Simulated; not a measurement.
# BiN2Th2, a composed functional: a self-consistent calculation at fixed positions

Program: an electronic-structure code (development build), plane waves with its own PAW datasets. The cell is strained, with displaced atoms. It was generated, and needn't be a real material.

## Input

Lengths are in Å, energies in eV and positions fractional. Keys for the starting density, mixing and convergence are left out.

```yaml
crystal:
  lattice:
    - [-0.004174, 4.037264, 0.060161]
    - [4.153049, -0.004174, 0.012171]
    - [2.054097, 1.916007, -6.870713]
  atoms:
    - { symbol: Bi, position: [0.021924, 0.986188, 0.987304] }
    - { symbol: "N", position: [0.255407, 0.770668, 0.497942] }
    - { symbol: "N", position: [0.795571, 0.196107, 0.474563] }
    - { symbol: Th, position: [0.361031, 0.357367, 0.299323] }
    - { symbol: Th, position: [0.677617, 0.639462, 0.66657] }
kpoints:
  mp_grid: { grid: [3, 3, 2], shift: [0, 0, 0] }
magnetization:
  spin_polarized: false
scf:
  occupations: { method: fermi_dirac }
hamiltonian:
  pseudopotentials: { kind: paw }
  xc:
    exchange: pbe
    correlation: pbe
    exx: { coeff: 0.223, omega: 0.221 }
basis:
  ecutwfc: 420
```

## Result

The hybrid ran on the mesh above. Its free energy and density were then corrected to a 5×5×3 mesh, by adding the change that a PBE run showed between the two meshes.

- Free energy: -39645.8317 eV per cell, -7929.1663 eV per atom (its zero depends on the PAW datasets)
- Valence electrons: 49
- k-points at the start of the run: 10
- Spin: not polarised

Electrons near each atom are the smooth valence density's integral over a sphere (radii in Å: Bi 1.40, N 1.02, Th 1.40). The spheres may overlap, only waves up to 11 Å⁻¹ are summed, and the values aren't ionic charges.

| Atom | Electrons |
|---|---|
| Bi 1 | 12.91 |
| N 2 | 4.92 |
| N 3 | 4.92 |
| Th 4 | 8.54 |
| Th 5 | 8.59 |

Long-wave Fourier components of the smooth valence density, as the integral over the cell of the density times exp(-iG·r), in electrons:

| h k l | d, Å | Re | Im |
|---|---|---|---|
| 0 0 1 | 6.904 | -4.10 | -0.59 |
| 0 1 0 | 3.983 | 4.56 | 1.03 |
| 0 1 1 | 3.970 | 2.22 | 0.58 |
| 1 0 0 | 3.905 | 4.79 | -0.79 |
| 1 0 1 | 3.844 | 3.34 | -0.47 |
| 0 0 2 | 3.452 | 10.2 | 1.37 |
| 0 1 -1 | 3.093 | 14.8 | -0.72 |
| 1 0 -1 | 3.080 | 14.3 | -3.20 |
| 0 1 2 | 3.074 | 18.3 | 4.50 |
| 1 0 2 | 2.991 | 15.2 | 0.86 |
| 1 -1 0 | 2.897 | 8.18 | -0.91 |
| 1 1 1 | 2.891 | 7.86 | -0.02 |
| 1 1 0 | 2.691 | 11.4 | -0.51 |
| 1 -1 -1 | 2.688 | 9.11 | -3.38 |

This state isn't known to be the ground state.
